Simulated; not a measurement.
# Ca4Si3Mg4, PBE: a self-consistent calculation at fixed positions

Program: an electronic-structure code (development build), plane waves with its own PAW datasets. The cell is a crystal's, with a point defect. It was generated, and needn't be a real material.

## Input

Lengths are in Å, energies in eV and positions fractional. Keys for the starting density, mixing and convergence are left out.

```yaml
crystal:
  lattice:
    - [7.298466, 0.005859, -0.066518]
    - [0.003473, 4.462316, -0.032175]
    - [-0.074125, -0.060498, 8.544138]
  atoms:
    - { symbol: Ca, position: [0.016768, 0.259863, 0.708294] }
    - { symbol: Ca, position: [0.477664, 0.726769, 0.188392] }
    - { symbol: Ca, position: [0.525004, 0.273394, 0.833436] }
    - { symbol: Ca, position: [0.984689, 0.747506, 0.309585] }
    - { symbol: Si, position: [0.24436, 0.700597, 0.88358] }
    - { symbol: Si, position: [0.76992, 0.247277, 0.127052] }
    - { symbol: Si, position: [0.733674, 0.709441, 0.60399] }
    - { symbol: Mg, position: [0.154033, 0.248631, 0.067362] }
    - { symbol: Mg, position: [0.346377, 0.740668, 0.571572] }
    - { symbol: Mg, position: [0.639195, 0.241507, 0.435386] }
    - { symbol: Mg, position: [0.866716, 0.736659, 0.943202] }
kpoints:
  mp_grid: { grid: [3, 4, 2], shift: [0.0, 0.5, 0.0] }
magnetization:
  spin_polarized: false
scf:
  occupations: { method: fermi_dirac }
  lower_state_search: "off"
hamiltonian:
  pseudopotentials: { kind: paw }
  xc: pbe
basis:
  ecutwfc: 420
```

## Result

- Free energy: -16872.9854 eV per cell, -1533.9078 eV per atom (its zero depends on the PAW datasets)
- Energy extrapolated to zero smearing: -16872.9012 eV per cell
- Valence electrons: 92
- k-points at the start of the run: 12
- Spin: not polarised

Electrons near each atom are the smooth valence density's integral over a sphere (radii in Å: Ca 1.40, Si 1.40, Mg 1.40). The spheres may overlap, only waves up to 11 Å⁻¹ are summed, and the values aren't ionic charges.

| Atom | Electrons |
|---|---|
| Ca 1 | 8.45 |
| Ca 2 | 8.44 |
| Ca 3 | 8.47 |
| Ca 4 | 8.42 |
| Si 5 | 3.24 |
| Si 6 | 3.20 |
| Si 7 | 3.16 |
| Mg 8 | 8.97 |
| Mg 9 | 8.89 |
| Mg 10 | 8.93 |
| Mg 11 | 8.95 |

Long-wave Fourier components of the smooth valence density, as its integral over the cell times exp(-iG·r), in electrons:

| h k l | d, Å | Re | Im |
|---|---|---|---|
| 0 0 1 | 8.543 | 4.84 | 1.54 |
| 1 0 0 | 7.298 | 0.50 | 2.03 |
| 1 0 -1 | 5.598 | 6.04 | -2.93 |
| 1 0 1 | 5.500 | 10.4 | -1.98 |
| 0 1 0 | 4.462 | -4.74 | 2.16 |
| 0 0 2 | 4.271 | 2.99 | -0.97 |
| 0 1 -1 | 3.978 | -9.74 | -1.14 |
| 0 1 1 | 3.932 | 7.09 | -4.46 |
| 1 1 0 | 3.809 | 3.64 | 1.37 |
| 1 -1 0 | 3.804 | -1.59 | -0.75 |
| 1 0 -2 | 3.715 | 12.6 | 0.69 |
| 1 0 2 | 3.658 | -16.6 | 0.78 |
| 2 0 0 | 3.649 | 12.0 | -0.22 |
| 1 1 -1 | 3.507 | -17.7 | 0.24 |

This state isn't known to be the ground state.
